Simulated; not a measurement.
# Tl2ZnSb4, LDA: a self-consistent calculation at fixed positions

Program: an electronic-structure code (development build), plane waves with its own PAW datasets. The cell is a known structure type with other elements put in, then strained and with its atoms displaced. It was generated, and needn't be a real material.

## Input

Lengths are in Å, energies in eV and positions fractional. Keys for the starting density, mixing and convergence are left out.

```yaml
crystal:
  lattice:
    - [0.022218, 5.822101, -0.038183]
    - [6.067797, 0.022218, 0.139123]
    - [2.90593, 2.96033, -6.19431]
  atoms:
    - { symbol: Tl, position: [0.501628, 0.512012, 0.002371] }
    - { symbol: Tl, position: [0.747762, 0.264489, 0.505517] }
    - { symbol: Zn, position: [0.008005, 0.992192, 0.008195] }
    - { symbol: Sb, position: [0.362984, 0.373006, 0.756821] }
    - { symbol: Sb, position: [0.637689, 0.136288, 0.23629] }
    - { symbol: Sb, position: [0.879053, 0.86644, 0.760849] }
    - { symbol: Sb, position: [0.136792, 0.627721, 0.240949] }
kpoints:
  mp_grid: { grid: [4, 3, 3], shift: [0.0, 0.5, 0.5] }
magnetization:
  spin_polarized: false
scf:
  occupations: { method: fermi_dirac }
  lower_state_search: "off"
hamiltonian:
  pseudopotentials: { kind: paw }
  xc: lda
basis:
  ecutwfc: 420
```

## Result

- Free energy: -50878.2920 eV per cell, -7268.3274 eV per atom (its zero depends on the PAW datasets)
- Energy extrapolated to zero smearing: -50878.2253 eV per cell
- Valence electrons: 98
- k-points at the start of the run: 19
- Spin: not polarised

Electrons near each atom are the smooth valence density's integral over a sphere (radii in Å: Tl 1.40, Zn 1.40, Sb 1.40). The spheres may overlap, only waves up to 11 Å⁻¹ are summed, and the values aren't ionic charges.

| Atom | Electrons |
|---|---|
| Tl 1 | 11.76 |
| Tl 2 | 11.62 |
| Zn 3 | 11.46 |
| Sb 4 | 13.22 |
| Sb 5 | 13.19 |
| Sb 6 | 13.16 |
| Sb 7 | 13.29 |

Long-wave Fourier components of the smooth valence density, as its integral over the cell times exp(-iG·r), in electrons:

| h k l | d, Å | Re | Im |
|---|---|---|---|
| 0 0 1 | 6.240 | 14.2 | -0.32 |
| 0 1 0 | 5.553 | -1.70 | -9.25 |
| 0 1 1 | 5.359 | 1.14 | 11.2 |
| 1 0 1 | 5.302 | 0.85 | -9.84 |
| 1 0 0 | 5.250 | 1.00 | 9.02 |
| 1 1 1 | 4.216 | 9.81 | -1.57 |
| 1 -1 0 | 4.183 | 9.72 | -0.79 |
| 1 -1 1 | 3.541 | 25.7 | 39.5 |
| 1 1 0 | 3.530 | 26.5 | 38.5 |
| 0 1 -1 | 3.505 | 2.47 | 9.22 |
| 1 1 2 | 3.458 | 24.1 | -42.4 |
| 1 -1 -1 | 3.411 | 23.4 | -37.6 |
| 1 0 2 | 3.405 | 0.92 | 8.23 |
| 1 0 -1 | 3.364 | 0.93 | -7.96 |

This state isn't known to be the ground state.
